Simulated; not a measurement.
# S2Au4Lu2B4C4, PBE: a self-consistent calculation at fixed positions

Program: an electronic-structure code (development build), plane waves with its own PAW datasets. The cell is a stack of two films. It was generated, and needn't be a real material.

## Input

Lengths are in Å, energies in eV and positions fractional. Keys for the starting density, mixing and convergence are left out.

```yaml
crystal:
  lattice:
    - [5.428745, 0.052198, -0.053043]
    - [-0.052198, -5.244151, 0.094536]
    - [-0.096038, -0.171163, 9.535947]
  atoms:
    - { symbol: S, position: [0.236237, 0.23112, 0.060009] }
    - { symbol: S, position: [0.745808, 0.715998, 0.313513] }
    - { symbol: Au, position: [0.525258, 0.478348, 0.19068] }
    - { symbol: Au, position: [0.468406, 0.975847, 0.440694] }
    - { symbol: Au, position: [0.994254, 0.474477, 0.440679] }
    - { symbol: Au, position: [0.985021, 0.978733, 0.180765] }
    - { symbol: Lu, position: [0.539417, 0.389145, 0.662392] }
    - { symbol: Lu, position: [0.021763, 0.877095, 0.654253] }
    - { symbol: B, position: [0.41615, 0.726179, 0.844227] }
    - { symbol: B, position: [0.919321, 0.516653, 0.859251] }
    - { symbol: B, position: [0.704367, 0.038001, 0.860571] }
    - { symbol: B, position: [0.177522, 0.252934, 0.852965] }
    - { symbol: C, position: [0.230482, 0.52611, 0.855227] }
    - { symbol: C, position: [0.735886, 0.705577, 0.862238] }
    - { symbol: C, position: [0.893077, 0.222584, 0.871505] }
    - { symbol: C, position: [0.398658, 0.037007, 0.862546] }
kpoints:
  mp_grid: { grid: [4, 4, 2], shift: [0.0, 0.5, 0.0] }
magnetization:
  spin_polarized: false
scf:
  occupations: { method: fermi_dirac }
  lower_state_search: "off"
hamiltonian:
  pseudopotentials: { kind: paw }
  xc: pbe
basis:
  ecutwfc: 420
```

## Result

- Free energy: -85490.1232 eV per cell, -5343.1327 eV per atom (its zero depends on the PAW datasets)
- Energy extrapolated to zero smearing: -85490.0634 eV per cell
- Valence electrons: 166
- k-points at the start of the run: 16
- Spin: not polarised

Electrons near each atom are the smooth valence density's integral over a sphere (radii in Å: S 1.32, Au 1.40, Lu 1.40, B 1.15, C 1.06). The spheres may overlap, only waves up to 11 Å⁻¹ are summed, and the values aren't ionic charges.

| Atom | Electrons |
|---|---|
| S 1 | 5.61 |
| S 2 | 6.12 |
| Au 3 | 18.05 |
| Au 4 | 17.76 |
| Au 5 | 17.90 |
| Au 6 | 18.02 |
| Lu 7 | 22.73 |
| Lu 8 | 22.68 |
| B 9 | 3.63 |
| B 10 | 3.94 |
| B 11 | 3.69 |
| B 12 | 4.07 |
| C 13 | 4.41 |
| C 14 | 4.11 |
| C 15 | 4.45 |
| C 16 | 3.96 |

Long-wave Fourier components of the smooth valence density, as its integral over the cell times exp(-iG·r), in electrons:

| h k l | d, Å | Re | Im |
|---|---|---|---|
| 0 0 1 | 9.530 | -25.6 | 6.85 |
| 1 0 0 | 5.427 | 1.61 | 4.06 |
| 0 1 0 | 5.241 | -2.35 | 0.35 |
| 0 0 2 | 4.765 | -19.7 | -18.0 |
| 1 0 -1 | 4.756 | -2.65 | -2.29 |
| 1 0 1 | 4.677 | 3.52 | -2.04 |
| 0 1 1 | 4.663 | 2.90 | -8.16 |
| 0 1 -1 | 4.525 | -0.58 | -5.69 |
| 1 -1 0 | 3.806 | 26.6 | -29.4 |
| 1 1 0 | 3.735 | 21.3 | 11.2 |
| 1 0 -2 | 3.615 | 3.00 | -7.24 |
| 0 1 2 | 3.590 | 1.94 | -6.53 |
| 1 -1 -1 | 3.584 | 6.51 | 18.8 |
| 1 0 2 | 3.547 | 4.02 | -11.1 |

This state isn't known to be the ground state.
